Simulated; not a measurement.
# Rh4Sm2, PBE: a self-consistent calculation at fixed positions

Program: an electronic-structure code (development build), plane waves with its own PAW datasets. The cell is a known structure type with other elements put in, then strained and with its atoms displaced. It was generated, and needn't be a real material.

## Input

Lengths are in Å, energies in eV and positions fractional. Keys for the starting density, mixing and convergence are left out.

```yaml
crystal:
  lattice:
    - [0.006153, 3.673909, 3.676371]
    - [3.681505, -0.003786, 3.68631]
    - [3.677638, 3.679982, 8.0e-05]
  atoms:
    - { symbol: Rh, position: [0.609404, 0.608188, 0.636682] }
    - { symbol: Rh, position: [0.129273, 0.617606, 0.629334] }
    - { symbol: Rh, position: [0.632781, 0.613445, 0.144444] }
    - { symbol: Rh, position: [0.610354, 0.13158, 0.626536] }
    - { symbol: Sm, position: [0.00912, 0.979662, 0.021737] }
    - { symbol: Sm, position: [0.249289, 0.245513, 0.241549] }
kpoints:
  mp_grid: { grid: [4, 4, 4], shift: [0.0, 0.0, 0.0] }
magnetization:
  spin_polarized: true
scf:
  occupations: { method: fermi_dirac }
hamiltonian:
  pseudopotentials: { kind: paw }
  xc: pbe
basis:
  ecutwfc: 420
```

## Result

- Free energy: -42103.0553 eV per cell, -7017.1759 eV per atom (its zero depends on the PAW datasets)
- Energy extrapolated to zero smearing: -42102.7571 eV per cell
- Valence electrons: 100
- k-points at the start of the run: 36
- Spin: collinear
- Total spin moment of the cell: about 10.4 μB

Electrons near each atom are the smooth valence density's integral over a sphere (radii in Å: Rh 1.40, Sm 1.40). The spheres may overlap, only waves up to 11 Å⁻¹ are summed, and the values aren't ionic charges. The spin moments are the program's own, from other spheres that don't overlap.

| Atom | Electrons | Spin moment, μB |
|---|---|---|
| Rh 1 | 16.59 | -0.23 |
| Rh 2 | 16.59 | -0.23 |
| Rh 3 | 16.59 | -0.22 |
| Rh 4 | 16.58 | -0.23 |
| Sm 5 | 13.96 | 5.43 |
| Sm 6 | 13.99 | 5.42 |

Long-wave Fourier components of the smooth valence density, as its integral over the cell times exp(-iG·r), in electrons:

| h k l | d, Å | Re | Im |
|---|---|---|---|
| 0 1 0 | 4.255 | -9.68 | 6.34 |
| 1 1 1 | 4.249 | -10.3 | -6.46 |
| 0 0 1 | 4.249 | -7.12 | 5.86 |
| 1 0 0 | 4.239 | -8.93 | 5.13 |
| 1 1 0 | 3.681 | 1.91 | 0.64 |
| 1 0 1 | 3.679 | 3.93 | -2.76 |
| 0 1 1 | 3.676 | 1.92 | -0.96 |
| 0 1 -1 | 2.606 | 14.6 | 2.60 |
| 1 2 1 | 2.605 | 15.0 | -0.77 |
| 1 1 2 | 2.601 | 14.8 | 1.02 |
| 1 -1 0 | 2.600 | 14.7 | -3.32 |
| 2 1 1 | 2.599 | 14.8 | -2.19 |
| 1 0 -1 | 2.598 | 14.6 | 2.08 |
| 1 2 0 | 2.223 | 14.4 | 19.9 |

This state isn't known to be the ground state. An open f shell has many self-consistent states, and a run often ends in a higher one.
